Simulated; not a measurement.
# CdNi2CoN, a composed functional: a self-consistent calculation at fixed positions

Program: an electronic-structure code (development build), plane waves with its own PAW datasets. The cell is a crystal's, with a point defect. It was generated, and needn't be a real material.

## Input

Lengths are in Å, energies in eV and positions fractional. Keys for the starting density, mixing and convergence are left out.

```yaml
crystal:
  lattice:
    - [3.971469, -0.015091, -0.043838]
    - [-0.015091, 3.979305, 0.024648]
    - [-0.043838, 0.024648, 3.993171]
  atoms:
    - { symbol: Cd, position: [0.043373, 0.008225, 0.943321] }
    - { symbol: Ni, position: [0.068955, 0.534404, 0.486581] }
    - { symbol: Co, position: [0.64075, 0.998892, 0.45811] }
    - { symbol: Ni, position: [0.567056, 0.484792, 0.0321] }
    - { symbol: "N", position: [0.518349, 0.477974, 0.539562] }
kpoints:
  mp_grid: { grid: [5, 5, 5], shift: [0.5, 0.0, 0.0] }
magnetization:
  spin_polarized: false
scf:
  occupations: { method: cold, width: 0.0908 }
  lower_state_search: "off"
hamiltonian:
  pseudopotentials: { kind: paw }
  xc:
    exchange: { pbe: { weight: 1.0, kappa: 0.539, mu: 0.1087 } }
    correlation: lda
basis:
  ecutwfc: 420
```

## Result

- Free energy: -25350.7974 eV per cell, -5070.1595 eV per atom (its zero depends on the PAW datasets)
- Energy extrapolated to zero smearing: -25350.7995 eV per cell
- Valence electrons: 78
- k-points at the start of the run: 63
- Spin: not polarised

Electrons near each atom are the smooth valence density's integral over a sphere (radii in Å: Cd 1.40, Ni 1.38, Co 1.39, N 1.02). The spheres may overlap, only waves up to 11 Å⁻¹ are summed, and the values aren't ionic charges.

| Atom | Electrons |
|---|---|
| Cd 1 | 18.92 |
| Ni 2 | 17.94 |
| Co 3 | 16.77 |
| Ni 4 | 17.75 |
| N 5 | 4.89 |

Long-wave Fourier components of the smooth valence density, as its integral over the cell times exp(-iG·r), in electrons:

| h k l | d, Å | Re | Im |
|---|---|---|---|
| 0 0 1 | 3.992 | -3.02 | -1.58 |
| 0 1 0 | 3.979 | -3.96 | 0.55 |
| 1 0 0 | 3.971 | 2.20 | 7.04 |
| 1 0 -1 | 2.847 | -5.85 | -8.87 |
| 0 1 1 | 2.836 | 3.59 | -0.10 |
| 1 -1 0 | 2.821 | 6.53 | 2.25 |
| 0 1 -1 | 2.801 | 2.83 | -8.54 |
| 1 1 0 | 2.800 | 9.50 | 9.20 |
| 1 0 1 | 2.785 | 2.45 | 5.09 |
| 1 -1 -1 | 2.331 | 33.4 | -23.0 |
| 1 1 -1 | 2.300 | 30.6 | -26.5 |
| 1 1 1 | 2.285 | 36.8 | -17.3 |
| 1 -1 1 | 2.278 | 37.2 | -12.8 |
| 0 0 2 | 1.996 | 37.0 | 7.42 |

This state isn't known to be the ground state.
